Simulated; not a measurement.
# TaPd3, r2SCAN with spin-orbit coupling: a self-consistent calculation at fixed positions

Program: an electronic-structure code (development build), plane waves with its own PAW datasets. The cell is a known structure type with other elements put in, then strained and with its atoms displaced. It was generated, and needn't be a real material.

## Input

Lengths are in Å, energies in eV and positions fractional. Keys for the starting density, mixing and convergence are left out.

```yaml
crystal:
  lattice:
    - [0.029922, 3.87836, -0.002117]
    - [3.896357, 0.029922, 0.005391]
    - [1.957596, 1.956318, -3.990141]
  atoms:
    - { symbol: Ta, position: [0.997998, 0.035775, 0.991851] }
    - { symbol: Pd, position: [0.788373, 0.259451, 0.492072] }
    - { symbol: Pd, position: [0.26339, 0.75022, 0.472254] }
    - { symbol: Pd, position: [0.452523, 0.47586, 0.000668] }
kpoints:
  mp_grid: { grid: [5, 5, 5], shift: [0.0, 0.5, 0.0] }
magnetization:
  noncollinear: true
  spin_orbit: true
scf:
  occupations: { method: gaussian, width: 0.0746 }
hamiltonian:
  pseudopotentials: { kind: paw_fr }
  xc: r2scan
basis:
  ecutwfc: 500
```

## Result

- Free energy: -30857.3191 eV per cell, -7714.3298 eV per atom (its zero depends on the PAW datasets)
- Energy extrapolated to zero smearing: -30857.3169 eV per cell
- Valence electrons: 67
- k-points at the start of the run: 63
- Spin: spinor wavefunctions, with every site's spin moment under 0.01 μB

Electrons near each atom are the smooth valence density's integral over a sphere (radii in Å: Ta 1.40, Pd 1.40). The spheres may overlap, only waves up to 11 Å⁻¹ are summed, and the values aren't ionic charges.

| Atom | Electrons |
|---|---|
| Ta 1 | 11.17 |
| Pd 2 | 17.61 |
| Pd 3 | 17.59 |
| Pd 4 | 17.66 |

Long-wave Fourier components of the smooth valence density, as the integral over the cell of the density times exp(-iG·r), in electrons:

| h k l | d, Å | Re | Im |
|---|---|---|---|
| 0 0 1 | 3.992 | -5.23 | -2.74 |
| 0 1 0 | 3.505 | -6.14 | -3.68 |
| 0 1 1 | 3.498 | -2.96 | -3.08 |
| 1 0 1 | 3.490 | -8.44 | -3.12 |
| 1 0 0 | 3.487 | -2.77 | -4.07 |
| 1 1 1 | 2.770 | -5.78 | 5.49 |
| 1 -1 0 | 2.728 | -5.05 | 5.77 |
| 1 1 0 | 2.277 | 29.4 | -0.44 |
| 1 1 2 | 2.274 | 29.4 | 3.82 |
| 1 -1 1 | 2.255 | 30.0 | 2.10 |
| 1 -1 -1 | 2.249 | 29.6 | -2.11 |
| 0 1 -1 | 2.200 | -4.98 | -2.39 |
| 1 0 2 | 2.195 | -0.63 | -1.78 |
| 0 1 2 | 2.195 | -6.80 | -2.27 |

This state isn't known to be the ground state.
